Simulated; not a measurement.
# S4GaInCd, r2SCAN: a self-consistent calculation at fixed positions

Program: an electronic-structure code (development build), plane waves with its own PAW datasets. The cell is strained, with displaced atoms. It was generated, and needn't be a real material.

## Input

Lengths are in Å, energies in eV and positions fractional. Keys for the starting density, mixing and convergence are left out.

```yaml
crystal:
  lattice:
    - [3.870523, -0.00726, -0.009335]
    - [-1.941549, 3.441357, 0.025288]
    - [-0.030343, 0.077389, 12.543523]
  atoms:
    - { symbol: S, position: [0.989511, 0.026036, 0.329514] }
    - { symbol: S, position: [0.244037, 0.659588, 0.099606] }
    - { symbol: Ga, position: [0.332854, 0.636134, 0.271916] }
    - { symbol: In, position: [0.273237, 0.613142, 0.810112] }
    - { symbol: Cd, position: [0.021378, 0.002926, 0.541444] }
    - { symbol: S, position: [0.687934, 0.352698, 0.935822] }
    - { symbol: S, position: [0.352599, 0.626048, 0.62186] }
kpoints:
  mp_grid: { grid: [5, 5, 2], shift: [0.5, 0.0, 0.0] }
magnetization:
  spin_polarized: false
scf:
  occupations: { method: methfessel_paxton, width: 0.0159 }
  lower_state_search: "off"
hamiltonian:
  pseudopotentials: { kind: paw }
  xc: r2scan
basis:
  ecutwfc: 500
```

## Result

- Free energy: -21295.1608 eV per cell, -3042.1658 eV per atom (its zero depends on the PAW datasets)
- Energy extrapolated to zero smearing: -21295.1608 eV per cell
- Valence electrons: 70
- k-points at the start of the run: 26
- Spin: not polarised

Electrons near each atom are the smooth valence density's integral over a sphere (radii in Å: S 1.32, Ga 1.40, In 1.40, Cd 1.40). The spheres may overlap, only waves up to 11 Å⁻¹ are summed, and the values aren't ionic charges.

| Atom | Electrons |
|---|---|
| S 1 | 5.41 |
| S 2 | 5.17 |
| Ga 3 | 12.23 |
| In 4 | 11.39 |
| Cd 5 | 18.80 |
| S 6 | 5.06 |
| S 7 | 5.53 |

Long-wave Fourier components of the smooth valence density, as the integral over the cell of the density times exp(-iG·r), in electrons:

| h k l | d, Å | Re | Im |
|---|---|---|---|
| 0 0 1 | 12.543 | -12.7 | 1.87 |
| 0 0 2 | 6.271 | -1.15 | -0.26 |
| 0 0 3 | 4.181 | -9.22 | 19.8 |
| 0 1 0 | 3.438 | -0.76 | 14.4 |
| 1 -1 0 | 3.378 | 5.15 | 17.1 |
| 1 0 0 | 3.368 | 8.53 | -20.9 |
| 0 1 1 | 3.326 | -15.4 | -0.13 |
| 0 1 -1 | 3.305 | -20.8 | -0.38 |
| 1 -1 -1 | 3.270 | -22.6 | -1.45 |
| 1 0 1 | 3.254 | -15.7 | 4.50 |
| 1 -1 1 | 3.253 | -15.8 | 0.00 |
| 1 0 -1 | 3.251 | -13.2 | -0.93 |
| 0 0 4 | 3.136 | 8.46 | -26.2 |
| 0 1 2 | 3.030 | 19.3 | -18.7 |

This state isn't known to be the ground state.
